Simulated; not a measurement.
# V4F12Se, PBE: a self-consistent calculation at fixed positions

Program: an electronic-structure code (development build), plane waves with its own PAW datasets. The cell is a crystal's, with a point defect. It was generated, and needn't be a real material.

## Input

Lengths are in Å, energies in eV and positions fractional. Keys for the starting density, mixing and convergence are left out.

```yaml
crystal:
  lattice:
    - [8.114043, 4.606404, 0.029134]
    - [-2.748196, 4.681775, 0.000911]
    - [-2.714208, 1.581123, 4.688028]
  atoms:
    - { symbol: V, position: [0.002101, 0.991581, 0.008227] }
    - { symbol: V, position: [0.499916, 0.494702, 0.000221] }
    - { symbol: V, position: [0.252656, 0.253939, 0.498173] }
    - { symbol: V, position: [0.748964, 0.745667, 0.502833] }
    - { symbol: F, position: [0.323473, 0.426947, 0.74517] }
    - { symbol: F, position: [0.822565, 0.928125, 0.746739] }
    - { symbol: F, position: [0.124791, 0.020968, 0.75684] }
    - { symbol: F, position: [0.6288, 0.526241, 0.754047] }
    - { symbol: F, position: [0.428022, 0.933768, 0.746787] }
    - { symbol: F, position: [0.926075, 0.420916, 0.748114] }
    - { symbol: F, position: [0.179108, 0.06732, 0.253646] }
    - { symbol: F, position: [0.670042, 0.572432, 0.251725] }
    - { symbol: F, position: [0.373145, 0.475541, 0.253307] }
    - { symbol: F, position: [0.870751, 0.974523, 0.255066] }
    - { symbol: F, position: [0.076294, 0.565277, 0.244408] }
    - { symbol: F, position: [0.574277, 0.067876, 0.25161] }
    - { symbol: Se, position: [0.376613, 0.894914, 0.159963] }
kpoints:
  mp_grid: { grid: [2, 4, 4], shift: [0.0, 0.5, 0.5] }
magnetization:
  spin_polarized: false
scf:
  occupations: { method: fermi_dirac, width: 0.0107 }
  lower_state_search: "off"
hamiltonian:
  pseudopotentials: { kind: paw }
  xc: pbe
basis:
  ecutwfc: 420
```

## Result

- Free energy: -26821.3609 eV per cell, -1577.7271 eV per atom (its zero depends on the PAW datasets)
- Energy extrapolated to zero smearing: -26821.3543 eV per cell
- Valence electrons: 152
- k-points at the start of the run: 16
- Spin: not polarised

Electrons near each atom are the smooth valence density's integral over a sphere (radii in Å: V 1.40, F 0.96, Se 1.40). The spheres may overlap, only waves up to 11 Å⁻¹ are summed, and the values aren't ionic charges.

| Atom | Electrons |
|---|---|
| V 1 | 12.20 |
| V 2 | 12.27 |
| V 3 | 12.38 |
| V 4 | 12.33 |
| F 5 | 6.71 |
| F 6 | 6.68 |
| F 7 | 6.70 |
| F 8 | 6.70 |
| F 9 | 6.70 |
| F 10 | 6.68 |
| F 11 | 6.70 |
| F 12 | 6.70 |
| F 13 | 6.74 |
| F 14 | 6.69 |
| F 15 | 6.69 |
| F 16 | 6.72 |
| Se 17 | 14.86 |

Long-wave Fourier components of the smooth valence density, as its integral over the cell times exp(-iG·r), in electrons:

| h k l | d, Å | Re | Im |
|---|---|---|---|
| 1 0 0 | 8.872 | -11.4 | -10.7 |
| 1 0 -1 | 4.808 | 3.97 | -13.2 |
| 0 1 1 | 4.700 | 12.9 | -4.41 |
| 0 1 0 | 4.698 | 10.2 | 8.24 |
| 0 0 1 | 4.692 | 6.56 | -11.5 |
| 1 -1 -1 | 4.473 | -6.48 | -12.7 |
| 2 0 0 | 4.436 | -0.44 | 12.6 |
| 1 1 0 | 4.421 | -2.28 | -12.3 |
| 1 -1 0 | 3.926 | 40.0 | -1.83 |
| 1 1 1 | 3.893 | 41.1 | -5.54 |
| 2 0 -1 | 3.877 | 42.5 | 5.65 |
| 1 0 1 | 3.702 | -11.8 | 2.49 |
| 2 -1 -1 | 3.533 | -4.06 | 10.6 |
| 2 1 0 | 3.484 | -5.56 | 9.80 |

This state isn't known to be the ground state.
